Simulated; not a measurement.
# Y2O8Ta2, r2SCAN: a self-consistent calculation at fixed positions

Program: an electronic-structure code (development build), plane waves with its own PAW datasets. The cell is a slab in vacuum. It was generated, and needn't be a real material.

## Input

Lengths are in Å, energies in eV and positions fractional. Keys for the starting density, mixing and convergence are left out.

```yaml
crystal:
  lattice:
    - [5.549119, 0.0, 0.0]
    - [-0.042172, 5.213887, 0.0]
    - [0.0, 0.0, 21.71167926]
  atoms:
    - { symbol: "Y", position: [0.749305, 0.947961, 0.47941426] }
    - { symbol: "Y", position: [0.181323, 0.855904, 0.60193154] }
    - { symbol: O, position: [0.409065, 0.175953, 0.53465049] }
    - { symbol: O, position: [0.424709, 0.699517, 0.41687935] }
    - { symbol: O, position: [0.529303, 0.628693, 0.54586888] }
    - { symbol: O, position: [0.561322, 0.241807, 0.40788163] }
    - { symbol: Ta, position: [0.294534, 0.426626, 0.47698991] }
    - { symbol: Ta, position: [0.653097, 0.352077, 0.60850564] }
    - { symbol: O, position: [0.092342, 0.203019, 0.43792409] }
    - { symbol: O, position: [0.0556, 0.658172, 0.51435598] }
    - { symbol: O, position: [0.921417, 0.737439, 0.39149436] }
    - { symbol: O, position: [0.889347, 0.122618, 0.56645425] }
kpoints:
  mp_grid: { grid: [3, 4, 1], shift: [0.0, 0.5, 0.0] }
magnetization:
  spin_polarized: false
scf:
  occupations: { method: fermi_dirac, width: 0.0829 }
  lower_state_search: "off"
hamiltonian:
  pseudopotentials: { kind: paw }
  xc: r2scan
efield:
  axis: 3
  dipole_correction: true
basis:
  ecutwfc: 500
```

## Result

- Free energy: -32153.7690 eV per cell, -2679.4808 eV per atom (its zero depends on the PAW datasets)
- Energy extrapolated to zero smearing: -32153.6116 eV per cell
- Valence electrons: 96
- k-points at the start of the run: 6
- Spin: not polarised

Electrons near each atom are the smooth valence density's integral over a sphere (radii in Å: Y 1.40, O 0.95, Ta 1.40). The spheres may overlap, only waves up to 11 Å⁻¹ are summed, and the values aren't ionic charges.

| Atom | Electrons |
|---|---|
| Y 1 | 8.75 |
| Y 2 | 8.68 |
| O 3 | 5.77 |
| O 4 | 5.41 |
| O 5 | 5.68 |
| O 6 | 5.33 |
| Ta 7 | 11.83 |
| Ta 8 | 10.87 |
| O 9 | 5.67 |
| O 10 | 5.73 |
| O 11 | 5.18 |
| O 12 | 5.72 |

Long-wave Fourier components of the smooth valence density, as the integral over the cell of the density times exp(-iG·r), in electrons:

| h k l | d, Å | Re | Im |
|---|---|---|---|
| 0 0 1 | 21.712 | -85.1 | 4.70 |
| 0 0 2 | 10.856 | 57.4 | -6.04 |
| 0 0 3 | 7.237 | -24.7 | 3.53 |
| 1 0 0 | 5.549 | -6.36 | -1.84 |
| 0 0 4 | 5.428 | -1.38 | 0.52 |
| 1 0 1 | 5.376 | 3.92 | 1.64 |
| 1 0 -1 | 5.376 | 7.26 | 3.98 |
| 0 1 0 | 5.214 | -2.79 | -3.69 |
| 0 1 1 | 5.070 | 5.40 | 4.02 |
| 0 1 -1 | 5.070 | -0.58 | 2.84 |
| 1 0 2 | 4.941 | -0.61 | -3.60 |
| 1 0 -2 | 4.941 | -6.63 | -6.54 |
| 0 1 2 | 4.700 | -5.59 | -4.04 |
| 0 1 -2 | 4.700 | 2.34 | -1.36 |

This state isn't known to be the ground state.
